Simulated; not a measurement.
# SiF4, r2SCAN: a self-consistent calculation at fixed positions

Program: an electronic-structure code (development build), plane waves with its own PAW datasets. The system is an isolated atom, molecule or cluster in a periodic box.

## Input

Lengths are in Å, energies in eV and positions fractional. Keys for the starting density, mixing and convergence are left out.

```yaml
crystal:
  lattice:
    - [13.364566, 0.0, 0.0]
    - [0.0, 13.413854, 0.0]
    - [0.0, 0.0, 11.300977]
  atoms:
    - { symbol: Si, position: [0.495853409, 0.492569105, 0.499406301] }
    - { symbol: F, position: [0.394150063, 0.434236459, 0.466122943] }
    - { symbol: F, position: [0.565579683, 0.392701782, 0.508583874] }
    - { symbol: F, position: [0.605849937, 0.563092687, 0.533877057] }
    - { symbol: F, position: [0.431654418, 0.607298218, 0.500473662] }
kpoints:
  mp_grid: { grid: [1, 1, 1], shift: [0.0, 0.0, 0.0] }
magnetization:
  spin_polarized: false
scf:
  occupations: { method: gaussian, width: 0.0121 }
  lower_state_search: "off"
hamiltonian:
  pseudopotentials: { kind: paw }
  xc: r2scan
basis:
  ecutwfc: 500
```

## Result

- Free energy: -3879.5080 eV per cell, -775.9016 eV per atom (its zero depends on the PAW datasets)
- Energy extrapolated to zero smearing: -3879.5080 eV per cell
- Valence electrons: 32
- k-points at the start of the run: 1
- Spin: not polarised

Electrons near each atom are the smooth valence density's integral over a sphere (radii in Å: Si 1.40, F 0.96). The spheres may overlap, only waves up to 11 Å⁻¹ are summed, and the values aren't ionic charges.

| Atom | Electrons |
|---|---|
| Si 1 | 5.94 |
| F 2 | 6.79 |
| F 3 | 6.78 |
| F 4 | 6.70 |
| F 5 | 6.71 |

Long-wave Fourier components of the smooth valence density, as its integral over the cell times exp(-iG·r), in electrons:

| h k l | d, Å | Re | Im |
|---|---|---|---|
| 0 1 0 | 13.414 | -27.1 | -0.18 |
| 1 0 0 | 13.365 | -27.1 | -0.16 |
| 0 0 1 | 11.301 | -30.9 | 0.41 |
| 1 1 0 | 9.468 | 23.0 | 0.29 |
| 1 -1 0 | 9.468 | 22.6 | -0.09 |
| 0 1 1 | 8.643 | 25.1 | -0.16 |
| 0 1 -1 | 8.643 | 27.0 | 0.49 |
| 1 0 1 | 8.629 | 24.1 | -0.21 |
| 1 0 -1 | 8.629 | 28.1 | 0.53 |
| 1 1 1 | 7.257 | -19.7 | 0.13 |
| 1 1 -1 | 7.257 | -24.7 | -0.68 |
| 1 -1 1 | 7.257 | -20.7 | 0.26 |
| 1 -1 -1 | 7.257 | -22.8 | -0.10 |
| 0 2 0 | 6.707 | 14.7 | 0.28 |

This state isn't known to be the ground state.
